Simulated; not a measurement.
# Ru3B2Ce, r2SCAN with spin-orbit coupling: a self-consistent calculation at fixed positions

Program: an electronic-structure code (development build), plane waves with its own PAW datasets. The cell is strained, with displaced atoms. It was generated, and needn't be a real material.

## Input

Lengths are in Å, energies in eV and positions fractional. Keys for the starting density, mixing and convergence are left out.

```yaml
crystal:
  lattice:
    - [5.61280676, 0.0129859, -0.04697849]
    - [-2.79515726, 4.90163577, 0.02325053]
    - [-0.02542295, -0.00014917, 3.0722917]
  atoms:
    - { symbol: Ru, position: [0.49216162, 0.99292604, 0.50418176] }
    - { symbol: Ru, position: [0.50452742, 0.50698144, 0.49431772] }
    - { symbol: Ru, position: [0.00516816, 0.50102291, 0.49148738] }
    - { symbol: B, position: [0.357, 0.6785454, 0.99545317] }
    - { symbol: B, position: [0.65371633, 0.32780271, 0.98023804] }
    - { symbol: Ce, position: [0.01433297, 0.99735083, 0.00522392] }
kpoints:
  mp_grid: { grid: [4, 4, 6], shift: [0.5, 0.5, 0.0] }
magnetization:
  noncollinear: true
  spin_orbit: true
scf:
  occupations: { method: fermi_dirac }
hamiltonian:
  pseudopotentials: { kind: paw_fr }
  xc: r2scan
basis:
  ecutwfc: 500
```

## Result

- Free energy: -24543.7839 eV per cell, -4090.6307 eV per atom (its zero depends on the PAW datasets)
- Energy extrapolated to zero smearing: -24543.6991 eV per cell
- Valence electrons: 66
- k-points at the start of the run: 48
- Spin: spinor wavefunctions, with every site's spin moment under 0.01 μB

Electrons near each atom are the smooth valence density's integral over a sphere (radii in Å: Ru 1.40, B 1.15, Ce 1.40). The spheres may overlap, only waves up to 11 Å⁻¹ are summed, and the values aren't ionic charges.

| Atom | Electrons |
|---|---|
| Ru 1 | 15.43 |
| Ru 2 | 15.44 |
| Ru 3 | 15.28 |
| B 4 | 3.06 |
| B 5 | 2.95 |
| Ce 6 | 9.37 |

Long-wave Fourier components of the smooth valence density, as its integral over the cell times exp(-iG·r), in electrons:

| h k l | d, Å | Re | Im |
|---|---|---|---|
| 0 1 0 | 4.908 | -7.04 | 1.43 |
| 1 0 0 | 4.882 | -7.68 | -1.35 |
| 1 -1 0 | 4.862 | -7.06 | -0.36 |
| 0 0 1 | 3.072 | -22.0 | -0.55 |
| 1 1 0 | 2.832 | -2.84 | -1.60 |
| 1 -2 0 | 2.821 | -2.82 | -0.84 |
| 2 -1 0 | 2.806 | -2.96 | 0.23 |
| 1 0 -1 | 2.617 | 10.6 | 0.77 |
| 1 -1 -1 | 2.614 | 10.7 | -0.37 |
| 0 1 -1 | 2.604 | 10.7 | -1.49 |
| 0 1 1 | 2.604 | 10.9 | 0.07 |
| 1 0 1 | 2.583 | 10.2 | -0.41 |
| 1 -1 1 | 2.580 | 10.7 | -0.89 |
| 0 2 0 | 2.454 | 25.0 | 0.06 |

This state isn't known to be the ground state. An open f shell has many self-consistent states, and a run often ends in a higher one.
